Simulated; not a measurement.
# Er2V4O16K6, a composed functional: a self-consistent calculation at fixed positions

Program: an electronic-structure code (development build), plane waves with its own PAW datasets. The cell is disordered. It was generated, and needn't be a real material.

## Input

Lengths are in Å, energies in eV and positions fractional. Keys for the starting density, mixing and convergence are left out.

```yaml
crystal:
  lattice:
    - [8.079279, 1.303925, 1.600612]
    - [-1.982704, 7.228695, -6.017866]
    - [1.017863, 2.40732, 6.844627]
  atoms:
    - { symbol: Er, position: [0.039859, 0.800521, 0.316839] }
    - { symbol: Er, position: [0.457145, 0.878927, 0.756513] }
    - { symbol: V, position: [0.487965, 0.268843, 0.5631] }
    - { symbol: V, position: [0.308951, 0.330984, 0.0407] }
    - { symbol: V, position: [0.134375, 0.624531, 0.850889] }
    - { symbol: V, position: [0.060578, 0.92668, 0.955148] }
    - { symbol: O, position: [0.891162, 0.444551, 0.809802] }
    - { symbol: O, position: [0.173995, 0.547909, 0.278869] }
    - { symbol: O, position: [0.24767, 0.101113, 0.112376] }
    - { symbol: O, position: [0.117116, 0.96014, 0.637793] }
    - { symbol: O, position: [0.753221, 0.852134, 0.00112] }
    - { symbol: O, position: [0.284476, 0.431352, 0.807065] }
    - { symbol: O, position: [0.421499, 0.232021, 0.222496] }
    - { symbol: O, position: [0.103145, 0.516036, 0.523007] }
    - { symbol: O, position: [0.358746, 0.111119, 0.759144] }
    - { symbol: O, position: [0.755451, 0.645684, 0.323534] }
    - { symbol: O, position: [0.145828, 0.14749, 0.798496] }
    - { symbol: O, position: [0.2882, 0.797781, 0.496912] }
    - { symbol: O, position: [0.310581, 0.948686, 0.150104] }
    - { symbol: O, position: [0.777012, 0.297042, 0.656438] }
    - { symbol: O, position: [0.643228, 0.323588, 0.145389] }
    - { symbol: O, position: [0.597585, 0.264842, 0.870084] }
    - { symbol: K, position: [0.796006, 0.607699, 0.645737] }
    - { symbol: K, position: [0.439195, 0.526051, 0.426985] }
    - { symbol: K, position: [0.806164, 0.089693, 0.878743] }
    - { symbol: K, position: [0.750027, 0.02473, 0.380664] }
    - { symbol: K, position: [0.446861, 0.701636, 0.089043] }
    - { symbol: K, position: [0.113674, 0.240128, 0.513426] }
kpoints:
  mp_grid: { grid: [3, 2, 3], shift: [0.0, 0.5, 0.5] }
magnetization:
  spin_polarized: false
scf:
  occupations: { method: fermi_dirac, width: 0.0445 }
  lower_state_search: "off"
hamiltonian:
  pseudopotentials: { kind: paw }
  xc: { exchange: { slater: 0.85, pbe: 0.15 }, correlation: lyp }
basis:
  ecutwfc: 420
```

## Result

- Free energy: -52728.4349 eV per cell, -1883.1584 eV per atom (its zero depends on the PAW datasets)
- Energy extrapolated to zero smearing: -52728.1509 eV per cell
- Valence electrons: 246
- k-points at the start of the run: 9
- Spin: not polarised

Electrons near each atom are the smooth valence density's integral over a sphere (radii in Å: Er 1.40, V 1.40, O 0.95, K 1.40). The spheres may overlap, only waves up to 11 Å⁻¹ are summed, and the values aren't ionic charges.

| Atom | Electrons |
|---|---|
| Er 1 | 19.87 |
| Er 2 | 19.89 |
| V 3 | 11.52 |
| V 4 | 11.58 |
| V 5 | 11.61 |
| V 6 | 11.62 |
| O 7 | 5.28 |
| O 8 | 5.34 |
| O 9 | 5.37 |
| O 10 | 5.34 |
| O 11 | 5.38 |
| O 12 | 5.41 |
| O 13 | 5.31 |
| O 14 | 5.33 |
| O 15 | 5.38 |
| O 16 | 5.34 |
| O 17 | 5.34 |
| O 18 | 5.32 |
| O 19 | 5.37 |
| O 20 | 5.30 |
| O 21 | 5.24 |
| O 22 | 5.27 |
| K 23 | 7.88 |
| K 24 | 7.95 |
| K 25 | 7.90 |
| K 26 | 7.88 |
| K 27 | 7.89 |
| K 28 | 7.91 |

Long-wave Fourier components of the smooth valence density, as its integral over the cell times exp(-iG·r), in electrons:

| h k l | d, Å | Re | Im |
|---|---|---|---|
| 0 1 0 | 8.916 | 13.8 | 7.72 |
| 1 0 0 | 7.738 | -1.73 | -41.1 |
| 0 0 1 | 6.460 | 4.69 | 21.2 |
| 0 1 -1 | 6.274 | -0.07 | -9.80 |
| 1 -1 0 | 6.088 | -2.09 | -29.0 |
| 1 -1 1 | 6.083 | -5.94 | -22.0 |
| 1 0 1 | 5.989 | -5.28 | -17.2 |
| 1 1 0 | 5.628 | 5.17 | 24.0 |
| 0 1 1 | 4.579 | 29.3 | 2.96 |
| 0 2 0 | 4.458 | -16.0 | 19.8 |
| 1 -2 1 | 4.414 | 3.39 | 15.0 |
| 0 2 -1 | 4.385 | 8.94 | -5.01 |
| 1 0 -1 | 4.325 | -3.52 | 0.63 |
| 1 1 1 | 4.307 | 25.4 | -13.2 |

This state isn't known to be the ground state.
